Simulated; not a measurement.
# Li4Zn2Sn2Se8, r2SCAN: a self-consistent calculation at fixed positions

Program: an electronic-structure code (development build), plane waves with its own PAW datasets. The cell is a slab in vacuum. It was generated, and needn't be a real material.

## Input

Lengths are in Å, energies in eV and positions fractional. Keys for the starting density, mixing and convergence are left out.

```yaml
crystal:
  lattice:
    - [8.627168, 0.0, 0.0]
    - [0.040096, 6.867724, 0.0]
    - [0.0, 0.0, 19.26603144]
  atoms:
    - { symbol: Li, position: [0.359378, 0.377208, 0.37193847] }
    - { symbol: Li, position: [0.86206, 0.854848, 0.62944095] }
    - { symbol: Li, position: [0.099849, 0.357051, 0.56137753] }
    - { symbol: Li, position: [0.602468, 0.875599, 0.43117823] }
    - { symbol: Zn, position: [0.611252, 0.363379, 0.56450854] }
    - { symbol: Zn, position: [0.117728, 0.851054, 0.42679927] }
    - { symbol: Sn, position: [0.357453, 0.848123, 0.62501945] }
    - { symbol: Sn, position: [0.860773, 0.366511, 0.37924545] }
    - { symbol: Se, position: [0.363092, 0.462076, 0.61717115] }
    - { symbol: Se, position: [0.857563, 0.989364, 0.37674953] }
    - { symbol: Se, position: [0.605383, 0.482371, 0.43866984] }
    - { symbol: Se, position: [0.116415, 0.974479, 0.56123253] }
    - { symbol: Se, position: [0.851413, 0.459628, 0.63244533] }
    - { symbol: Se, position: [0.357212, 0.996411, 0.36755467] }
    - { symbol: Se, position: [0.610812, 0.990976, 0.56646892] }
    - { symbol: Se, position: [0.099576, 0.494648, 0.4265083] }
kpoints:
  mp_grid: { grid: [2, 3, 1], shift: [0.0, 0.5, 0.0] }
magnetization:
  spin_polarized: false
scf:
  occupations: { method: fermi_dirac }
hamiltonian:
  pseudopotentials: { kind: paw }
  xc: r2scan
basis:
  ecutwfc: 500
efield:
  axis: 3
  dipole_correction: true
```

## Result

- Free energy: -63382.9681 eV per cell, -3961.4355 eV per atom (its zero depends on the PAW datasets)
- Energy extrapolated to zero smearing: -63382.7842 eV per cell
- Valence electrons: 192
- k-points at the start of the run: 4
- Spin: not polarised

Electrons near each atom are the smooth valence density's integral over a sphere (radii in Å: Li 1.40, Zn 1.40, Sn 1.40, Se 1.40). The spheres may overlap, only waves up to 11 Å⁻¹ are summed, and the values aren't ionic charges.

| Atom | Electrons |
|---|---|
| Li 1 | 2.54 |
| Li 2 | 2.44 |
| Li 3 | 2.59 |
| Li 4 | 2.63 |
| Zn 5 | 11.15 |
| Zn 6 | 11.05 |
| Sn 7 | 12.10 |
| Sn 8 | 12.19 |
| Se 9 | 14.96 |
| Se 10 | 14.97 |
| Se 11 | 15.02 |
| Se 12 | 15.00 |
| Se 13 | 14.90 |
| Se 14 | 14.92 |
| Se 15 | 14.99 |
| Se 16 | 15.12 |

Long-wave Fourier components of the smooth valence density, as the integral over the cell of the density times exp(-iG·r), in electrons:

| h k l | d, Å | Re | Im |
|---|---|---|---|
| 0 0 1 | 19.266 | -153 | -1.50 |
| 0 0 2 | 9.633 | 59.6 | 1.86 |
| 1 0 0 | 8.627 | -0.97 | 0.22 |
| 1 0 1 | 7.874 | 4.44 | -15.3 |
| 1 0 -1 | 7.874 | -1.98 | 14.7 |
| 0 1 0 | 6.868 | -0.95 | -3.43 |
| 0 1 1 | 6.469 | -1.83 | -9.95 |
| 0 1 -1 | 6.469 | 4.28 | 14.9 |
| 1 0 2 | 6.427 | -6.36 | 24.8 |
| 1 0 -2 | 6.427 | 2.61 | -23.8 |
| 0 0 3 | 6.422 | 35.5 | -0.65 |
| 0 1 2 | 5.592 | 0.26 | 9.23 |
| 0 1 -2 | 5.592 | -3.30 | -9.84 |
| 1 1 0 | 5.388 | 21.3 | -13.9 |

This state isn't known to be the ground state.
